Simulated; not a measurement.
# O6F2Be4B2, PBE: a self-consistent calculation at fixed positions

Program: an electronic-structure code (development build), plane waves with its own PAW datasets. The cell is strained, with displaced atoms. It was generated, and needn't be a real material.

## Input

Lengths are in Å, energies in eV and positions fractional. Keys for the starting density, mixing and convergence are left out.

```yaml
crystal:
  lattice:
    - [3.923001, 2.264931, 0.008442]
    - [3.940864, -2.295865, 0.028166]
    - [2.574134, 0.026666, -8.549407]
  atoms:
    - { symbol: O, position: [0.063863, 0.946722, 0.258777] }
    - { symbol: O, position: [0.916119, 0.096567, 0.740197] }
    - { symbol: F, position: [0.489494, 0.995645, 0.998037] }
    - { symbol: F, position: [0.997101, 0.499373, 0.493023] }
    - { symbol: Be, position: [0.445504, 0.967257, 0.179878] }
    - { symbol: Be, position: [0.042301, 0.531196, 0.323347] }
    - { symbol: Be, position: [0.508269, 0.105763, 0.812876] }
    - { symbol: Be, position: [0.964708, 0.466955, 0.674994] }
    - { symbol: B, position: [0.758636, 0.245108, 0.273991] }
    - { symbol: B, position: [0.244168, 0.742952, 0.739586] }
    - { symbol: O, position: [0.521537, 0.772959, 0.762417] }
    - { symbol: O, position: [0.241092, 0.438491, 0.754294] }
    - { symbol: O, position: [0.484876, 0.232703, 0.26211] }
    - { symbol: O, position: [0.770711, 0.565749, 0.229038] }
kpoints:
  mp_grid: { grid: [5, 5, 2], shift: [0.0, 0.5, 0.0] }
magnetization:
  spin_polarized: false
scf:
  occupations: { method: fermi_dirac }
  lower_state_search: "off"
hamiltonian:
  pseudopotentials: { kind: paw }
  xc: pbe
basis:
  ecutwfc: 420
```

## Result

- Free energy: -5720.1463 eV per cell, -408.5819 eV per atom (its zero depends on the PAW datasets)
- Energy extrapolated to zero smearing: -5720.1463 eV per cell
- Valence electrons: 64
- k-points at the start of the run: 26
- Spin: not polarised

Electrons near each atom are the smooth valence density's integral over a sphere (radii in Å: O 0.95, F 0.96, Be 1.31, B 1.15). The spheres may overlap, only waves up to 11 Å⁻¹ are summed, and the values aren't ionic charges.

| Atom | Electrons |
|---|---|
| O 1 | 5.90 |
| O 2 | 5.78 |
| F 3 | 6.81 |
| F 4 | 6.85 |
| Be 5 | 4.02 |
| Be 6 | 4.50 |
| Be 7 | 4.77 |
| Be 8 | 4.19 |
| B 9 | 5.40 |
| B 10 | 4.64 |
| O 11 | 5.90 |
| O 12 | 6.09 |
| O 13 | 6.01 |
| O 14 | 5.92 |

Long-wave Fourier components of the smooth valence density, as the integral over the cell of the density times exp(-iG·r), in electrons:

| h k l | d, Å | Re | Im |
|---|---|---|---|
| 0 0 1 | 8.561 | -0.35 | -0.19 |
| 0 0 2 | 4.280 | -24.8 | 1.43 |
| 0 1 0 | 3.920 | 0.85 | -1.37 |
| 1 0 0 | 3.885 | 0.09 | 0.27 |
| 1 1 1 | 3.881 | -0.58 | -1.31 |
| 1 1 0 | 3.770 | -8.59 | -0.97 |
| 0 1 1 | 3.769 | 8.27 | 0.93 |
| 1 0 1 | 3.762 | -6.95 | -1.20 |
| 0 1 -1 | 3.389 | 14.7 | 1.59 |
| 1 0 -1 | 3.350 | -19.2 | 0.92 |
| 1 1 2 | 3.338 | -17.8 | -0.85 |
| 1 1 -1 | 3.137 | -1.72 | -1.71 |
| 1 0 2 | 3.126 | 1.49 | -1.89 |
| 0 1 2 | 3.117 | -0.24 | 2.04 |

This state isn't known to be the ground state.
